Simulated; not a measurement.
# Si2LuSr2, a composed functional: a self-consistent calculation at fixed positions

Program: an electronic-structure code (development build), plane waves with its own PAW datasets. The cell is a known structure type with other elements put in, then strained and with its atoms displaced. It was generated, and needn't be a real material.

## Input

Lengths are in Å, energies in eV and positions fractional. Keys for the starting density, mixing and convergence are left out.

```yaml
crystal:
  lattice:
    - [-0.032684, 4.634513, 0.269291]
    - [4.738307, -0.032684, -0.16853]
    - [2.559634, 1.970436, -5.665096]
  atoms:
    - { symbol: Si, position: [0.367453, 0.375164, 0.272748] }
    - { symbol: Si, position: [0.633309, 0.622546, 0.732977] }
    - { symbol: Lu, position: [0.996729, 0.009902, 0.001969] }
    - { symbol: Sr, position: [0.745651, 0.254481, 0.511515] }
    - { symbol: Sr, position: [0.247475, 0.757784, 0.504485] }
kpoints:
  mp_grid: { grid: [3, 3, 2], shift: [0, 0, 0] }
magnetization:
  spin_polarized: false
scf:
  occupations: { method: fermi_dirac }
hamiltonian:
  pseudopotentials: { kind: paw }
  xc:
    exchange: pbe
    correlation: pbe
    exx: { coeff: 0.372, omega: 0.257 }
basis:
  ecutwfc: 420
```

## Result

The hybrid ran on the mesh above. Its free energy and density were then corrected to a 4×4×3 mesh, by adding the change that a PBE run showed between the two meshes.

- Free energy: -23096.4044 eV per cell, -4619.2809 eV per atom (its zero depends on the PAW datasets)
- Valence electrons: 53
- k-points at the start of the run: 10
- Spin: not polarised

Electrons near each atom are the smooth valence density's integral over a sphere (radii in Å: Si 1.40, Lu 1.40, Sr 1.40). The spheres may overlap, only waves up to 11 Å⁻¹ are summed, and the values aren't ionic charges.

| Atom | Electrons |
|---|---|
| Si 1 | 3.34 |
| Si 2 | 3.38 |
| Lu 3 | 22.55 |
| Sr 4 | 8.45 |
| Sr 5 | 8.45 |

Long-wave Fourier components of the smooth valence density, as its integral over the cell times exp(-iG·r), in electrons:

| h k l | d, Å | Re | Im |
|---|---|---|---|
| 0 0 1 | 5.676 | 5.64 | 0.53 |
| 0 1 1 | 4.479 | 17.6 | -1.52 |
| 1 0 0 | 4.454 | 17.1 | 0.43 |
| 0 1 0 | 4.260 | 16.9 | -1.29 |
| 1 0 1 | 4.111 | 16.8 | 0.23 |
| 1 -1 0 | 3.314 | 10.4 | 0.85 |
| 1 1 1 | 3.289 | 10.4 | -0.32 |
| 1 0 -1 | 3.105 | 19.7 | 0.62 |
| 0 1 2 | 3.062 | 19.0 | -1.49 |
| 1 -1 -1 | 3.042 | 26.0 | 2.65 |
| 1 1 0 | 2.887 | 25.3 | -0.86 |
| 0 1 -1 | 2.858 | 17.8 | -0.76 |
| 0 0 2 | 2.838 | 23.2 | -1.21 |
| 1 1 2 | 2.806 | 24.3 | -2.05 |

This state isn't known to be the ground state.
